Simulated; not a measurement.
# Ca4Sb4In4, r2SCAN: a self-consistent calculation at fixed positions

Program: an electronic-structure code (development build), plane waves with its own PAW datasets. The cell is a known structure type with other elements put in, at an estimated volume, with no exact symmetry. It was generated, and needn't be a real material.

## Input

Lengths are in Å, energies in eV and positions fractional. Keys for the starting density, mixing and convergence are left out.

```yaml
crystal:
  lattice:
    - [8.08861845, -0.01263472, 0.00577309]
    - [-0.00752346, 4.83942674, 0.00496024]
    - [0.00628695, 0.00907113, 8.75298398]
  atoms:
    - { symbol: Ca, position: [0.024013, 0.285569, 0.685645] }
    - { symbol: Ca, position: [0.468396, 0.734281, 0.233153] }
    - { symbol: Ca, position: [0.524199, 0.26491, 0.775205] }
    - { symbol: Ca, position: [0.954779, 0.700747, 0.292754] }
    - { symbol: Sb, position: [0.249495, 0.262254, 0.391008] }
    - { symbol: Sb, position: [0.216911, 0.765612, 0.90136] }
    - { symbol: Sb, position: [0.785938, 0.23316, 0.113253] }
    - { symbol: Sb, position: [0.722853, 0.746578, 0.600119] }
    - { symbol: In, position: [0.133551, 0.248287, 0.069064] }
    - { symbol: In, position: [0.352475, 0.70514, 0.586831] }
    - { symbol: In, position: [0.636198, 0.295126, 0.444536] }
    - { symbol: In, position: [0.847857, 0.836981, 0.987394] }
kpoints:
  mp_grid: { grid: [3, 4, 2], shift: [0.0, 0.0, 0.5] }
magnetization:
  spin_polarized: false
scf:
  occupations: { method: fermi_dirac }
  lower_state_search: "off"
hamiltonian:
  pseudopotentials: { kind: paw }
  xc: r2scan
basis:
  ecutwfc: 500
```

## Result

- Free energy: -55732.8777 eV per cell, -4644.4065 eV per atom (its zero depends on the PAW datasets)
- Energy extrapolated to zero smearing: -55732.7752 eV per cell
- Valence electrons: 152
- k-points at the start of the run: 12
- Spin: not polarised

Electrons near each atom are the smooth valence density's integral over a sphere (radii in Å: Ca 1.40, Sb 1.40, In 1.40). The spheres may overlap, only waves up to 11 Å⁻¹ are summed, and the values aren't ionic charges.

| Atom | Electrons |
|---|---|
| Ca 1 | 8.35 |
| Ca 2 | 8.37 |
| Ca 3 | 8.40 |
| Ca 4 | 8.47 |
| Sb 5 | 13.19 |
| Sb 6 | 13.16 |
| Sb 7 | 13.45 |
| Sb 8 | 13.21 |
| In 9 | 11.57 |
| In 10 | 11.56 |
| In 11 | 11.61 |
| In 12 | 11.83 |

Long-wave Fourier components of the smooth valence density, as its integral over the cell times exp(-iG·r), in electrons:

| h k l | d, Å | Re | Im |
|---|---|---|---|
| 0 0 1 | 8.753 | -2.48 | -4.07 |
| 1 0 0 | 8.089 | 3.34 | 0.83 |
| 1 0 1 | 5.945 | 28.0 | -5.28 |
| 1 0 -1 | 5.936 | 20.6 | 5.54 |
| 0 1 0 | 4.839 | -4.51 | -1.57 |
| 0 0 2 | 4.377 | 14.2 | -9.22 |
| 0 1 1 | 4.239 | -0.02 | 2.00 |
| 0 1 -1 | 4.231 | 27.2 | 0.26 |
| 1 -1 0 | 4.159 | 5.00 | 7.96 |
| 1 1 0 | 4.147 | 4.04 | 0.94 |
| 2 0 0 | 4.044 | -24.3 | -1.86 |
| 1 0 2 | 3.852 | 26.2 | 0.03 |
| 1 0 -2 | 3.847 | -15.9 | 6.99 |
| 1 -1 -1 | 3.758 | -8.39 | 5.72 |

This state isn't known to be the ground state.
